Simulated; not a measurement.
# TlSc3B, PBE: a self-consistent calculation at fixed positions

Program: an electronic-structure code (development build), plane waves with its own PAW datasets. The cell is strained, with displaced atoms. It was generated, and needn't be a real material.

## Input

Lengths are in Å, energies in eV and positions fractional. Keys for the starting density, mixing and convergence are left out.

```yaml
crystal:
  lattice:
    - [4.490493, 0.02197, 0.097637]
    - [0.02197, 4.445084, 0.018231]
    - [0.097637, 0.018231, 4.276504]
  atoms:
    - { symbol: Tl, position: [0.952119, 0.026222, 0.96715] }
    - { symbol: Sc, position: [0.010428, 0.488866, 0.479465] }
    - { symbol: Sc, position: [0.516991, 0.97938, 0.473796] }
    - { symbol: Sc, position: [0.505963, 0.500416, 0.010256] }
    - { symbol: B, position: [0.465341, 0.489775, 0.499539] }
kpoints:
  mp_grid: { grid: [4, 4, 4], shift: [0.5, 0.5, 0.0] }
magnetization:
  spin_polarized: false
scf:
  occupations: { method: fermi_dirac }
  lower_state_search: "off"
hamiltonian:
  pseudopotentials: { kind: paw }
  xc: pbe
basis:
  ecutwfc: 420
```

## Result

- Free energy: -18007.7161 eV per cell, -3601.5432 eV per atom (its zero depends on the PAW datasets)
- Energy extrapolated to zero smearing: -18007.6555 eV per cell
- Valence electrons: 49
- k-points at the start of the run: 32
- Spin: not polarised

Electrons near each atom are the smooth valence density's integral over a sphere (radii in Å: Tl 1.40, Sc 1.40, B 1.15). The spheres may overlap, only waves up to 11 Å⁻¹ are summed, and the values aren't ionic charges.

| Atom | Electrons |
|---|---|
| Tl 1 | 11.59 |
| Sc 2 | 9.89 |
| Sc 3 | 9.86 |
| Sc 4 | 9.97 |
| B 5 | 3.26 |

Long-wave Fourier components of the smooth valence density, as its integral over the cell times exp(-iG·r), in electrons:

| h k l | d, Å | Re | Im |
|---|---|---|---|
| 1 0 0 | 4.487 | -1.36 | 2.96 |
| 0 1 0 | 4.445 | -1.22 | -1.21 |
| 0 0 1 | 4.273 | -1.08 | -1.00 |
| 1 1 0 | 3.173 | 2.32 | 1.04 |
| 1 0 1 | 3.166 | 1.49 | 4.63 |
| 1 -1 0 | 3.143 | 1.85 | 5.76 |
| 0 1 1 | 3.093 | 2.47 | 0.25 |
| 0 1 -1 | 3.068 | 1.80 | -3.06 |
| 1 0 -1 | 3.028 | 2.04 | 0.36 |
| 1 1 1 | 2.594 | 20.8 | 2.75 |
| 1 -1 1 | 2.563 | 19.7 | 2.31 |
| 1 1 -1 | 2.503 | 20.3 | -1.95 |
| 1 -1 -1 | 2.502 | 19.6 | -2.09 |
| 2 0 0 | 2.244 | 18.5 | 1.06 |

This state isn't known to be the ground state.
